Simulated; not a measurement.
# As4S8Na4, PBE: a self-consistent calculation at fixed positions

Program: an electronic-structure code (development build), plane waves with its own PAW datasets. The cell is strained, with displaced atoms. It was generated, and needn't be a real material.

## Input

Lengths are in Å, energies in eV and positions fractional. Keys for the starting density, mixing and convergence are left out.

```yaml
crystal:
  lattice:
    - [6.002601, 0.092281, 0.015206]
    - [0.177814, 11.20854, 0.386984]
    - [-0.279666, 0.18644, 5.658571]
  atoms:
    - { symbol: As, position: [0.469794, 0.144115, 0.79505] }
    - { symbol: As, position: [0.528604, 0.630704, 0.720101] }
    - { symbol: As, position: [0.532215, 0.867981, 0.233402] }
    - { symbol: As, position: [0.466219, 0.348972, 0.283896] }
    - { symbol: S, position: [0.537078, 0.164004, 0.364119] }
    - { symbol: S, position: [0.460337, 0.665855, 0.138602] }
    - { symbol: S, position: [0.506017, 0.835437, 0.62278] }
    - { symbol: S, position: [0.542758, 0.34306, 0.894928] }
    - { symbol: Na, position: [0.010802, 0.128366, 0.273421] }
    - { symbol: Na, position: [0.978407, 0.625873, 0.230283] }
    - { symbol: Na, position: [0.003317, 0.872123, 0.72015] }
    - { symbol: Na, position: [0.006657, 0.385193, 0.753679] }
    - { symbol: S, position: [0.083501, 0.379209, 0.254324] }
    - { symbol: S, position: [0.908755, 0.862721, 0.218225] }
    - { symbol: S, position: [0.887921, 0.631969, 0.720236] }
    - { symbol: S, position: [0.085872, 0.117678, 0.771472] }
kpoints:
  mp_grid: { grid: [3, 2, 3], shift: [0.5, 0.5, 0.0] }
magnetization:
  spin_polarized: false
scf:
  occupations: { method: fermi_dirac }
  lower_state_search: "off"
hamiltonian:
  pseudopotentials: { kind: paw }
  xc: pbe
basis:
  ecutwfc: 420
```

## Result

- Free energy: -32595.3277 eV per cell, -2037.2080 eV per atom (its zero depends on the PAW datasets)
- Energy extrapolated to zero smearing: -32595.3263 eV per cell
- Valence electrons: 144
- k-points at the start of the run: 9
- Spin: not polarised

Electrons near each atom are the smooth valence density's integral over a sphere (radii in Å: As 1.40, S 1.32, Na 1.40). The spheres may overlap, only waves up to 11 Å⁻¹ are summed, and the values aren't ionic charges.

| Atom | Electrons |
|---|---|
| As 1 | 13.82 |
| As 2 | 14.03 |
| As 3 | 14.06 |
| As 4 | 14.24 |
| S 5 | 5.42 |
| S 6 | 5.24 |
| S 7 | 5.41 |
| S 8 | 5.33 |
| Na 9 | 8.24 |
| Na 10 | 8.29 |
| Na 11 | 8.26 |
| Na 12 | 8.24 |
| S 13 | 5.31 |
| S 14 | 5.33 |
| S 15 | 5.42 |
| S 16 | 5.26 |

Long-wave Fourier components of the smooth valence density, as the integral over the cell of the density times exp(-iG·r), in electrons:

| h k l | d, Å | Re | Im |
|---|---|---|---|
| 0 1 0 | 11.185 | -0.43 | -0.46 |
| 1 0 0 | 5.993 | -21.9 | 2.04 |
| 0 0 1 | 5.649 | -0.77 | -1.52 |
| 0 2 0 | 5.593 | -18.1 | -0.12 |
| 1 1 0 | 5.360 | -14.3 | 1.08 |
| 1 -1 0 | 5.208 | 12.9 | -2.41 |
| 0 1 1 | 5.187 | -2.32 | -3.84 |
| 0 1 -1 | 4.910 | -0.11 | -0.08 |
| 1 0 -1 | 4.214 | -0.62 | -1.52 |
| 1 2 0 | 4.161 | 15.3 | 0.06 |
| 0 2 1 | 4.117 | 21.6 | 1.45 |
| 1 -2 0 | 4.020 | 14.6 | -0.91 |
| 1 0 1 | 4.015 | -1.05 | -0.08 |
| 1 -1 -1 | 3.979 | -13.1 | -4.19 |

This state isn't known to be the ground state.
